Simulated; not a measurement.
# TmRh2Ge2, r2SCAN: a self-consistent calculation at fixed positions

Program: an electronic-structure code (development build), plane waves with its own PAW datasets. The cell is strained, with displaced atoms. It was generated, and needn't be a real material.

## Input

Lengths are in Å, energies in eV and positions fractional. Keys for the starting density, mixing and convergence are left out.

```yaml
crystal:
  lattice:
    - [-0.006622, 3.994456, -0.026528]
    - [3.962649, -0.006622, 0.023489]
    - [1.948735, 2.026984, -5.058673]
  atoms:
    - { symbol: Tm, position: [0.029867, 0.991218, 0.006509], spin: 2.0 }
    - { symbol: Rh, position: [0.770255, 0.217747, 0.478326], spin: 1.0 }
    - { symbol: Rh, position: [0.27293, 0.759184, 0.484442], spin: 1.0 }
    - { symbol: Ge, position: [0.390362, 0.381097, 0.238297] }
    - { symbol: Ge, position: [0.645834, 0.624665, 0.734523] }
kpoints:
  mp_grid: { grid: [5, 5, 4], shift: [0.0, 0.5, 0.0] }
magnetization:
  spin_polarized: true
scf:
  occupations: { method: fermi_dirac }
hamiltonian:
  pseudopotentials: { kind: paw }
  xc: r2scan
basis:
  ecutwfc: 500
```

## Result

- Free energy: -34363.1811 eV per cell, -6872.6362 eV per atom (its zero depends on the PAW datasets)
- Energy extrapolated to zero smearing: -34363.1223 eV per cell
- Valence electrons: 85
- k-points at the start of the run: 51
- Spin: collinear
- Total spin moment of the cell: about 1.6 μB

Electrons near each atom are the smooth valence density's integral over a sphere (radii in Å: Tm 1.40, Rh 1.40, Ge 1.40). The spheres may overlap, only waves up to 11 Å⁻¹ are summed, and the values aren't ionic charges. The spin moments are the program's own, from other spheres that don't overlap.

| Atom | Electrons | Spin moment, μB |
|---|---|---|
| Tm 1 | 20.81 | 1.58 |
| Rh 2 | 16.79 | 0.00 |
| Rh 3 | 16.77 | 0.00 |
| Ge 4 | 13.76 | 0.00 |
| Ge 5 | 13.68 | 0.00 |

Long-wave Fourier components of the smooth valence density, as its integral over the cell times exp(-iG·r), in electrons:

| h k l | d, Å | Re | Im |
|---|---|---|---|
| 0 0 1 | 5.057 | -9.20 | -4.18 |
| 1 0 1 | 3.732 | 2.40 | -3.57 |
| 0 1 0 | 3.704 | 5.14 | 1.48 |
| 1 0 0 | 3.698 | 2.07 | -1.54 |
| 0 1 1 | 3.675 | -0.91 | -1.45 |
| 1 -1 0 | 2.818 | 13.4 | -1.22 |
| 1 1 1 | 2.808 | 13.4 | -4.56 |
| 1 0 2 | 2.593 | 25.5 | -3.18 |
| 0 1 -1 | 2.583 | 24.4 | 0.19 |
| 1 0 -1 | 2.560 | 26.3 | -4.55 |
| 0 1 2 | 2.553 | 29.9 | 2.52 |
| 0 0 2 | 2.528 | 14.3 | 0.07 |
| 1 -1 1 | 2.480 | 31.4 | -5.51 |
| 1 1 2 | 2.456 | 30.1 | 0.02 |

This state isn't known to be the ground state. An open f shell has many self-consistent states, and a run often ends in a higher one.
